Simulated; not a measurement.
# Ge4BaSeAl4, a composed functional: a self-consistent calculation at fixed positions

Program: an electronic-structure code (development build), plane waves with its own PAW datasets. The cell is a crystal's, with a point defect. It was generated, and needn't be a real material.

## Input

Lengths are in Å, energies in eV and positions fractional. Keys for the starting density, mixing and convergence are left out.

```yaml
crystal:
  lattice:
    - [-0.000873, 8.437713, -0.001684]
    - [4.237296, -0.000436, 0.009684]
    - [2.102864, 2.110564, -6.827621]
  atoms:
    - { symbol: Ge, position: [0.188892, 0.36753, 0.28244] }
    - { symbol: Ge, position: [0.678835, 0.344223, 0.257133] }
    - { symbol: Ge, position: [0.301537, 0.666664, 0.736493] }
    - { symbol: Ge, position: [0.821998, 0.671929, 0.718299] }
    - { symbol: Ba, position: [0.003667, 0.015326, 0.017409] }
    - { symbol: Se, position: [0.507402, 0.006857, 0.006181] }
    - { symbol: Al, position: [0.38833, 0.214283, 0.481616] }
    - { symbol: Al, position: [0.882313, 0.309007, 0.513426] }
    - { symbol: Al, position: [0.077982, 0.744368, 0.519679] }
    - { symbol: Al, position: [0.610101, 0.76679, 0.485017] }
kpoints:
  mp_grid: { grid: [3, 5, 3], shift: [0.0, 0.5, 0.5] }
magnetization:
  spin_polarized: false
scf:
  occupations: { method: gaussian, width: 0.038 }
  lower_state_search: "off"
hamiltonian:
  pseudopotentials: { kind: paw }
  xc: { exchange: rpbe, correlation: pbe }
basis:
  ecutwfc: 420
```

## Result

- Free energy: -30797.5934 eV per cell, -3079.7593 eV per atom (its zero depends on the PAW datasets)
- Energy extrapolated to zero smearing: -30797.5896 eV per cell
- Valence electrons: 94
- k-points at the start of the run: 23
- Spin: not polarised

Electrons near each atom are the smooth valence density's integral over a sphere (radii in Å: Ge 1.40, Ba 1.40, Se 1.40, Al 1.40). The spheres may overlap, only waves up to 11 Å⁻¹ are summed, and the values aren't ionic charges.

| Atom | Electrons |
|---|---|
| Ge 1 | 12.88 |
| Ge 2 | 12.88 |
| Ge 3 | 12.82 |
| Ge 4 | 13.10 |
| Ba 5 | 7.34 |
| Se 6 | 14.63 |
| Al 7 | 2.11 |
| Al 8 | 2.15 |
| Al 9 | 2.30 |
| Al 10 | 1.98 |

Long-wave Fourier components of the smooth valence density, as its integral over the cell times exp(-iG·r), in electrons:

| h k l | d, Å | Re | Im |
|---|---|---|---|
| 1 0 0 | 8.061 | -5.81 | -0.02 |
| 0 0 1 | 6.832 | 7.02 | -1.44 |
| 1 0 1 | 6.191 | -8.18 | 3.38 |
| 1 0 -1 | 4.587 | -9.72 | -1.63 |
| 0 1 0 | 4.052 | -6.78 | 1.06 |
| 0 1 1 | 4.042 | -15.5 | -0.13 |
| 2 0 1 | 4.032 | -10.9 | -3.77 |
| 2 0 0 | 4.031 | -11.8 | -2.16 |
| 1 -1 0 | 3.753 | -9.64 | -0.38 |
| 1 1 1 | 3.748 | -3.75 | -0.79 |
| 1 0 2 | 3.544 | -2.50 | 0.50 |
| 1 1 0 | 3.501 | -7.91 | 4.29 |
| 1 -1 -1 | 3.491 | -9.43 | 0.54 |
| 0 0 2 | 3.416 | -20.8 | -2.56 |

This state isn't known to be the ground state.
